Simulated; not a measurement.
# SnSe4Cu2Zn, a composed functional: a self-consistent calculation at fixed positions

Program: an electronic-structure code (development build), plane waves with its own PAW datasets. The cell is strained, with displaced atoms. It was generated, and needn't be a real material.

## Input

Lengths are in Å, energies in eV and positions fractional. Keys for the starting density, mixing and convergence are left out.

```yaml
crystal:
  lattice:
    - [0.028718, 5.723819, -0.070452]
    - [5.781774, 0.028718, -0.009238]
    - [2.914452, 2.946481, -5.770334]
  atoms:
    - { symbol: Sn, position: [0.542456, 0.522577, 0.972212] }
    - { symbol: Se, position: [0.618058, 0.61507, 0.222529] }
    - { symbol: Se, position: [0.351819, 0.909571, 0.735937] }
    - { symbol: Se, position: [0.232701, 0.152607, 0.195477] }
    - { symbol: Se, position: [0.895897, 0.34483, 0.730327] }
    - { symbol: Cu, position: [0.734599, 0.257767, 0.489298] }
    - { symbol: Cu, position: [0.278552, 0.756872, 0.514897] }
    - { symbol: Zn, position: [0.071855, 0.983075, 0.989866] }
kpoints:
  mp_grid: { grid: [4, 4, 3], shift: [0.0, 0.0, 0.0] }
magnetization:
  spin_polarized: false
scf:
  occupations: { method: tetrahedron }
  lower_state_search: "off"
hamiltonian:
  pseudopotentials: { kind: paw }
  xc: { exchange: r2scan, correlation: pbesol }
basis:
  ecutwfc: 500
```

## Result

- Free energy: -44587.2653 eV per cell, -5573.4082 eV per atom (its zero depends on the PAW datasets)
- Valence electrons: 128
- k-points at the start of the run: 26
- Spin: not polarised

Electrons near each atom are the smooth valence density's integral over a sphere (radii in Å: Sn 1.40, Se 1.40, Cu 1.40, Zn 1.40). The spheres may overlap, only waves up to 11 Å⁻¹ are summed, and the values aren't ionic charges.

| Atom | Electrons |
|---|---|
| Sn 1 | 12.57 |
| Se 2 | 15.33 |
| Se 3 | 15.48 |
| Se 4 | 15.33 |
| Se 5 | 15.13 |
| Cu 6 | 18.38 |
| Cu 7 | 18.46 |
| Zn 8 | 11.52 |

Long-wave Fourier components of the smooth valence density, as its integral over the cell times exp(-iG·r), in electrons:

| h k l | d, Å | Re | Im |
|---|---|---|---|
| 0 0 1 | 5.729 | -8.63 | 4.02 |
| 1 0 1 | 5.170 | 2.94 | 5.01 |
| 0 1 1 | 5.168 | -0.49 | 6.71 |
| 0 1 0 | 5.155 | 0.59 | -3.61 |
| 1 0 0 | 5.070 | -12.1 | -8.46 |
| 1 1 1 | 4.087 | -11.0 | 3.48 |
| 1 -1 0 | 4.047 | -14.4 | -13.4 |
| 1 1 2 | 3.359 | 38.6 | 39.1 |
| 1 -1 1 | 3.329 | 49.0 | -48.9 |
| 1 1 0 | 3.297 | 38.5 | -51.2 |
| 1 -1 -1 | 3.282 | 58.3 | 33.4 |
| 1 0 2 | 3.213 | -8.61 | 2.03 |
| 0 1 2 | 3.191 | 0.05 | 1.85 |
| 0 1 -1 | 3.182 | 2.00 | -3.75 |

This state isn't known to be the ground state.
